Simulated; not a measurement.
# OsYb, r2SCAN: a self-consistent calculation at fixed positions

Program: an electronic-structure code (development build), plane waves with its own PAW datasets. The cell is a known structure type with other elements put in, then strained and with its atoms displaced. It was generated, and needn't be a real material.

## Input

Lengths are in Å, energies in eV and positions fractional. Keys for the starting density, mixing and convergence are left out.

```yaml
crystal:
  lattice:
    - [3.636409, -0.037062, 0.030289]
    - [-0.037062, 3.492442, 0.061758]
    - [0.030289, 0.061758, 3.45457]
  atoms:
    - { symbol: Os, position: [0.965081, 0.110191, 0.048551] }
    - { symbol: Yb, position: [0.468834, 0.472094, 0.473863] }
kpoints:
  mp_grid: { grid: [5, 5, 5], shift: [0.5, 0.0, 0.5] }
magnetization:
  spin_polarized: false
scf:
  occupations: { method: fermi_dirac }
  lower_state_search: standard
hamiltonian:
  pseudopotentials: { kind: paw }
  xc: r2scan
basis:
  ecutwfc: 500
```

## Result

- Free energy: -25202.0755 eV per cell, -12601.0378 eV per atom (its zero depends on the PAW datasets)
- Energy extrapolated to zero smearing: -25201.9792 eV per cell
- Valence electrons: 40
- k-points at the start of the run: 63
- Spin: not polarised

Electrons near each atom are the smooth valence density's integral over a sphere (radii in Å: Os 1.40, Yb 1.40). The spheres may overlap, only waves up to 11 Å⁻¹ are summed, and the values aren't ionic charges.

| Atom | Electrons |
|---|---|
| Os 1 | 14.69 |
| Yb 2 | 22.21 |

Long-wave Fourier components of the smooth valence density, as its integral over the cell times exp(-iG·r), in electrons:

| h k l | d, Å | Re | Im |
|---|---|---|---|
| 1 0 0 | 3.635 | -7.23 | -1.17 |
| 0 1 0 | 3.490 | -9.51 | -9.87 |
| 0 0 1 | 3.453 | -7.58 | -6.06 |
| 1 -1 0 | 2.545 | 19.3 | 6.24 |
| 1 0 1 | 2.526 | 21.0 | 4.49 |
| 0 1 1 | 2.500 | 17.6 | -1.34 |
| 1 1 0 | 2.491 | 19.9 | 1.91 |
| 1 0 -1 | 2.482 | 20.6 | 4.07 |
| 0 1 -1 | 2.412 | 20.6 | -2.49 |
| 1 -1 -1 | 2.062 | -10.3 | 6.78 |
| 1 1 1 | 2.057 | -6.71 | -9.98 |
| 1 -1 1 | 2.035 | -7.55 | 0.79 |
| 1 1 -1 | 1.985 | -6.56 | -3.26 |
| 2 0 0 | 1.818 | 13.5 | 5.78 |

This state isn't known to be the ground state.
